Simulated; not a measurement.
# Lu6Nd2Bi4, PBE +U: a self-consistent calculation at fixed positions

Program: an electronic-structure code (development build), plane waves with its own PAW datasets. The cell is a known structure type with other elements put in, at an estimated volume. It was generated, and needn't be a real material.

## Input

Lengths are in Å, energies in eV and positions fractional. Keys for the starting density, mixing and convergence are left out.

```yaml
crystal:
  lattice:
    - [0.0, 8.88467731, 0.0]
    - [-2.56478595, 4.44233866, 8.17059137]
    - [2.56478595, 4.44233866, 8.17059137]
  atoms:
    - { symbol: Lu, position: [0.01285, 0.32055, 0.32045] }
    - { symbol: Lu, position: [0.51285, 0.82055, 0.82045] }
    - { symbol: Lu, position: [0.48715, 0.17945, 0.17955] }
    - { symbol: Lu, position: [0.98715, 0.67945, 0.67955] }
    - { symbol: Lu, position: [0.25, 0.75, 0.75] }
    - { symbol: Lu, position: [0.75, 0.25, 0.25] }
    - { symbol: Nd, position: [0.0, 0.0, 0.0], spin: 3.0 }
    - { symbol: Nd, position: [0.5, 0.5, 0.5], spin: 3.0 }
    - { symbol: Bi, position: [0.20804, 0.12536, 0.12526] }
    - { symbol: Bi, position: [0.70804, 0.62536, 0.62526] }
    - { symbol: Bi, position: [0.29196, 0.37464, 0.37474] }
    - { symbol: Bi, position: [0.79196, 0.87464, 0.87474] }
kpoints:
  mp_grid: { grid: [3, 4, 4], shift: [0.5, 0.0, 0.0] }
magnetization:
  spin_polarized: true
scf:
  occupations: { method: fermi_dirac, width: 0.0313 }
hamiltonian:
  pseudopotentials: { kind: paw }
  xc: pbe
  hubbard:
    projectors: all-electron-ortho-atomic
    sites: [{ species: Nd, l: f, u_eff: 2.78 }]
basis:
  ecutwfc: 420
```

## Result

- Free energy: -152645.3497 eV per cell, -12720.4458 eV per atom (its zero depends on the PAW datasets)
- Energy extrapolated to zero smearing: -152645.3303 eV per cell
- Valence electrons: 238
- k-points at the start of the run: 26
- Spin: collinear

Electrons near each atom are the smooth valence density's integral over a sphere (radii in Å: Lu 1.40, Nd 1.40, Bi 1.40). The spheres may overlap, only waves up to 11 Å⁻¹ are summed, and the values aren't ionic charges. The spin moments are the program's own, from other spheres that don't overlap.

| Atom | Electrons | Spin moment, μB |
|---|---|---|
| Lu 1 | 22.95 | 0.03 |
| Lu 2 | 22.95 | 0.03 |
| Lu 3 | 22.95 | 0.03 |
| Lu 4 | 22.95 | 0.03 |
| Lu 5 | 22.97 | 0.02 |
| Lu 6 | 22.97 | 0.02 |
| Nd 7 | 11.57 | 3.85 |
| Nd 8 | 11.57 | 3.85 |
| Bi 9 | 12.99 | -0.02 |
| Bi 10 | 12.99 | -0.02 |
| Bi 11 | 12.99 | -0.02 |
| Bi 12 | 12.99 | -0.02 |

Long-wave Fourier components of the smooth valence density, as its integral over the cell times exp(-iG·r), in electrons:

| h k l | d, Å | Re | Im |
|---|---|---|---|
| 0 1 1 | 8.171 | -81.8 | 0.00 |
| 1 1 0 | 4.442 | -2.89 | 0.00 |
| 1 0 1 | 4.442 | -2.82 | 0.00 |
| 2 1 1 | 4.442 | -2.82 | 0.00 |
| 0 2 2 | 4.085 | 0.73 | 0.00 |
| 1 2 1 | 3.903 | 20.7 | 0.00 |
| 1 1 2 | 3.903 | 20.6 | 0.00 |
| 1 -1 0 | 3.903 | -14.4 | 0.00 |
| 1 0 -1 | 3.903 | -14.4 | 0.00 |
| 2 2 2 | 3.903 | -14.4 | 0.00 |
| 2 0 0 | 3.903 | 20.6 | 0.00 |
| 1 3 2 | 3.007 | 12.2 | 0.00 |
| 1 2 3 | 3.007 | 12.1 | 0.00 |
| 1 -2 -1 | 3.007 | 129 | 0.00 |

This state isn't known to be the ground state. An open f shell has many self-consistent states, and a run often ends in a higher one.
